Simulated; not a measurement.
# Tm4Ge8, PBE: a self-consistent calculation at fixed positions

Program: an electronic-structure code (development build), plane waves with its own PAW datasets. The cell matches entry 4001134 of the Crystallography Open Database, at 1.001 times its volume per atom.

## Input

Lengths are in Å, energies in eV and positions fractional. Keys for the starting density, mixing and convergence are left out.

```yaml
crystal:
  lattice:
    - [1.9994593, 7.86327264, -3.86225303]
    - [1.9994593, -7.86327264, 0.0]
    - [1.9994593, 7.86327264, 3.86225303]
  atoms:
    - { symbol: Tm, position: [0.42679, 0.89642, 0.67679], spin: 2.0 }
    - { symbol: Tm, position: [0.92679, 0.89642, 0.17679], spin: 2.0 }
    - { symbol: Tm, position: [0.07321, 0.10358, 0.82321], spin: 2.0 }
    - { symbol: Tm, position: [0.57321, 0.10358, 0.32321], spin: 2.0 }
    - { symbol: Ge, position: [0.24865, 0.2527, 0.49865] }
    - { symbol: Ge, position: [0.74865, 0.2527, 0.99865] }
    - { symbol: Ge, position: [0.25135, 0.7473, 0.00135] }
    - { symbol: Ge, position: [0.75135, 0.7473, 0.50135] }
    - { symbol: Ge, position: [0.098635, 0.55273, 0.348635] }
    - { symbol: Ge, position: [0.598635, 0.55273, 0.848635] }
    - { symbol: Ge, position: [0.401365, 0.44727, 0.151365] }
    - { symbol: Ge, position: [0.901365, 0.44727, 0.651365] }
kpoints:
  mp_grid: { grid: [4, 5, 4], shift: [0.5, 0.5, 0.5] }
magnetization:
  spin_polarized: true
scf:
  occupations: { method: fermi_dirac }
hamiltonian:
  pseudopotentials: { kind: paw }
  xc: pbe
basis:
  ecutwfc: 420
```

## Result

- Free energy: -86011.9130 eV per cell, -7167.6594 eV per atom (its zero depends on the PAW datasets)
- Energy extrapolated to zero smearing: -86011.4417 eV per cell
- Valence electrons: 204
- k-points at the start of the run: 26
- Spin: collinear

Electrons near each atom are the smooth valence density's integral over a sphere (radii in Å: Tm 1.40, Ge 1.40). The spheres may overlap, only waves up to 11 Å⁻¹ are summed, and the values aren't ionic charges. The spin moments are the program's own, from other spheres that don't overlap.

| Atom | Electrons | Spin moment, μB |
|---|---|---|
| Tm 1 | 20.95 | 1.46 |
| Tm 2 | 20.95 | 1.46 |
| Tm 3 | 20.95 | 1.46 |
| Tm 4 | 20.95 | 1.46 |
| Ge 5 | 12.86 | -0.01 |
| Ge 6 | 12.86 | -0.01 |
| Ge 7 | 12.86 | -0.01 |
| Ge 8 | 12.86 | -0.01 |
| Ge 9 | 13.12 | 0.00 |
| Ge 10 | 13.12 | 0.00 |
| Ge 11 | 13.12 | 0.00 |
| Ge 12 | 13.12 | 0.00 |

Long-wave Fourier components of the smooth valence density, as its integral over the cell times exp(-iG·r), in electrons:

| h k l | d, Å | Re | Im |
|---|---|---|---|
| 1 -1 1 | 7.863 | 11.8 | 0.00 |
| 2 -2 2 | 3.932 | -7.11 | 0.00 |
| 1 0 1 | 3.876 | 14.5 | 0.00 |
| 0 1 0 | 3.876 | 14.6 | 0.00 |
| 0 1 -2 | 3.467 | -41.0 | 0.00 |
| 2 -1 0 | 3.467 | 41.0 | 0.00 |
| 2 -1 2 | 3.179 | -43.9 | 0.00 |
| 1 -2 1 | 3.179 | -43.8 | 0.00 |
| 1 -2 3 | 2.755 | 7.69 | 0.00 |
| 3 -2 1 | 2.755 | -7.69 | 0.00 |
| 0 0 2 | 2.736 | -11.3 | 0.00 |
| 1 1 -1 | 2.736 | -11.3 | 0.00 |
| 1 -1 -1 | 2.736 | 11.3 | 0.00 |
| 2 0 0 | 2.736 | 11.3 | 0.00 |

This state isn't known to be the ground state. An open f shell has many self-consistent states, and a run often ends in a higher one.
